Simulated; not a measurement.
# B6Si, a composed functional: a self-consistent calculation at fixed positions

Program: an electronic-structure code (development build), plane waves with its own PAW datasets. The cell matches entry 1511645 of the Crystallography Open Database, at 0.970 times its volume per atom.

## Input

Lengths are in Å, energies in eV and positions fractional. Keys for the starting density, mixing and convergence are left out.

```yaml
crystal:
  lattice:
    - [4.0880961, 0.0, 0.0]
    - [0.0, 4.0880961, 0.0]
    - [0.0, 0.0, 4.0880961]
  atoms:
    - { symbol: B, position: [0.21, 0.5, 0.5] }
    - { symbol: B, position: [0.5, 0.21, 0.5] }
    - { symbol: B, position: [0.79, 0.5, 0.5] }
    - { symbol: B, position: [0.5, 0.79, 0.5] }
    - { symbol: B, position: [0.5, 0.5, 0.21] }
    - { symbol: B, position: [0.5, 0.5, 0.79] }
    - { symbol: Si, position: [0.0, 0.0, 0.0] }
kpoints:
  mp_grid: { grid: [5, 5, 5], shift: [0.0, 0.0, 0.0] }
magnetization:
  spin_polarized: false
scf:
  occupations: { method: cold, width: 0.1667 }
  lower_state_search: "off"
hamiltonian:
  pseudopotentials: { kind: paw }
  xc: { exchange: r2scan, correlation: pbesol }
basis:
  ecutwfc: 500
```

## Result

- Free energy: -1580.6512 eV per cell, -225.8073 eV per atom (its zero depends on the PAW datasets)
- Energy extrapolated to zero smearing: -1580.6512 eV per cell
- Valence electrons: 22
- k-points at the start of the run: 10
- Spin: not polarised

Electrons near each atom are the smooth valence density's integral over a sphere (radii in Å: B 1.15, Si 1.40). The spheres may overlap, only waves up to 11 Å⁻¹ are summed, and the values aren't ionic charges.

| Atom | Electrons |
|---|---|
| B 1 | 3.78 |
| B 2 | 3.78 |
| B 3 | 3.78 |
| B 4 | 3.78 |
| B 5 | 3.78 |
| B 6 | 3.78 |
| Si 7 | 2.42 |

Long-wave Fourier components of the smooth valence density, as its integral over the cell times exp(-iG·r), in electrons:

| h k l | d, Å | Re | Im |
|---|---|---|---|
| 0 0 1 | 4.088 | -5.39 | 0.00 |
| 0 1 0 | 4.088 | -5.39 | 0.00 |
| 1 0 0 | 4.088 | -5.39 | 0.00 |
| 0 1 1 | 2.891 | 2.15 | 0.00 |
| 0 1 -1 | 2.891 | 2.15 | 0.00 |
| 1 0 1 | 2.891 | 2.15 | 0.00 |
| 1 0 -1 | 2.891 | 2.15 | 0.00 |
| 1 1 0 | 2.891 | 2.15 | 0.00 |
| 1 -1 0 | 2.891 | 2.15 | 0.00 |
| 1 1 1 | 2.360 | 1.71 | 0.00 |
| 1 1 -1 | 2.360 | 1.71 | 0.00 |
| 1 -1 1 | 2.360 | 1.71 | 0.00 |
| 1 -1 -1 | 2.360 | 1.71 | 0.00 |
| 0 0 2 | 2.044 | 1.44 | 0.00 |

This state isn't known to be the ground state.
